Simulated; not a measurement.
# Pt5AsNb, r2SCAN: a self-consistent calculation at fixed positions

Program: an electronic-structure code (development build), plane waves with its own PAW datasets. The cell is a known structure type with other elements put in, then strained and with its atoms displaced. It was generated, and needn't be a real material.

## Input

Lengths are in Å, energies in eV and positions fractional. Keys for the starting density, mixing and convergence are left out.

```yaml
crystal:
  lattice:
    - [3.814675, 0.021439, -0.023064]
    - [0.021439, 3.844152, -0.007024]
    - [-0.041611, -0.012673, 6.870048]
  atoms:
    - { symbol: Pt, position: [0.978199, 0.463532, 0.268275] }
    - { symbol: Pt, position: [0.509958, 0.006804, 0.274353] }
    - { symbol: Pt, position: [0.988996, 0.493484, 0.721913] }
    - { symbol: Pt, position: [0.520629, 0.013765, 0.730605] }
    - { symbol: Pt, position: [0.970029, 0.05583, 0.970205] }
    - { symbol: As, position: [0.044053, 0.970915, 0.498689] }
    - { symbol: Nb, position: [0.522648, 0.497613, 0.98826] }
kpoints:
  mp_grid: { grid: [5, 5, 3], shift: [0.5, 0.0, 0.0] }
magnetization:
  spin_polarized: false
scf:
  occupations: { method: fermi_dirac }
  lower_state_search: "off"
hamiltonian:
  pseudopotentials: { kind: paw }
  xc: r2scan
basis:
  ecutwfc: 500
```

## Result

- Free energy: -72111.8401 eV per cell, -10301.6914 eV per atom (its zero depends on the PAW datasets)
- Energy extrapolated to zero smearing: -72111.7653 eV per cell
- Valence electrons: 118
- k-points at the start of the run: 38
- Spin: not polarised

Electrons near each atom are the smooth valence density's integral over a sphere (radii in Å: Pt 1.40, As 1.40, Nb 1.40). The spheres may overlap, only waves up to 11 Å⁻¹ are summed, and the values aren't ionic charges.

| Atom | Electrons |
|---|---|
| Pt 1 | 17.46 |
| Pt 2 | 17.43 |
| Pt 3 | 17.65 |
| Pt 4 | 17.70 |
| Pt 5 | 17.83 |
| As 6 | 14.97 |
| Nb 7 | 11.86 |

Long-wave Fourier components of the smooth valence density, as its integral over the cell times exp(-iG·r), in electrons:

| h k l | d, Å | Re | Im |
|---|---|---|---|
| 0 0 1 | 6.870 | 4.36 | 3.62 |
| 0 1 0 | 3.844 | 15.3 | -7.76 |
| 1 0 0 | 3.814 | 15.3 | 5.73 |
| 0 0 2 | 3.435 | -16.8 | 5.09 |
| 0 1 -1 | 3.360 | -6.00 | -6.82 |
| 1 0 -1 | 3.352 | -5.91 | 4.06 |
| 0 1 1 | 3.349 | -7.80 | -4.27 |
| 1 0 1 | 3.318 | -6.88 | 7.11 |
| 1 1 0 | 2.723 | -13.5 | -4.73 |
| 1 -1 0 | 2.692 | -16.4 | 1.13 |
| 1 0 -2 | 2.568 | 12.4 | -4.48 |
| 0 1 -2 | 2.566 | 9.66 | -2.12 |
| 0 1 2 | 2.557 | 12.5 | 6.25 |
| 1 1 -1 | 2.541 | 13.3 | -2.78 |

This state isn't known to be the ground state.
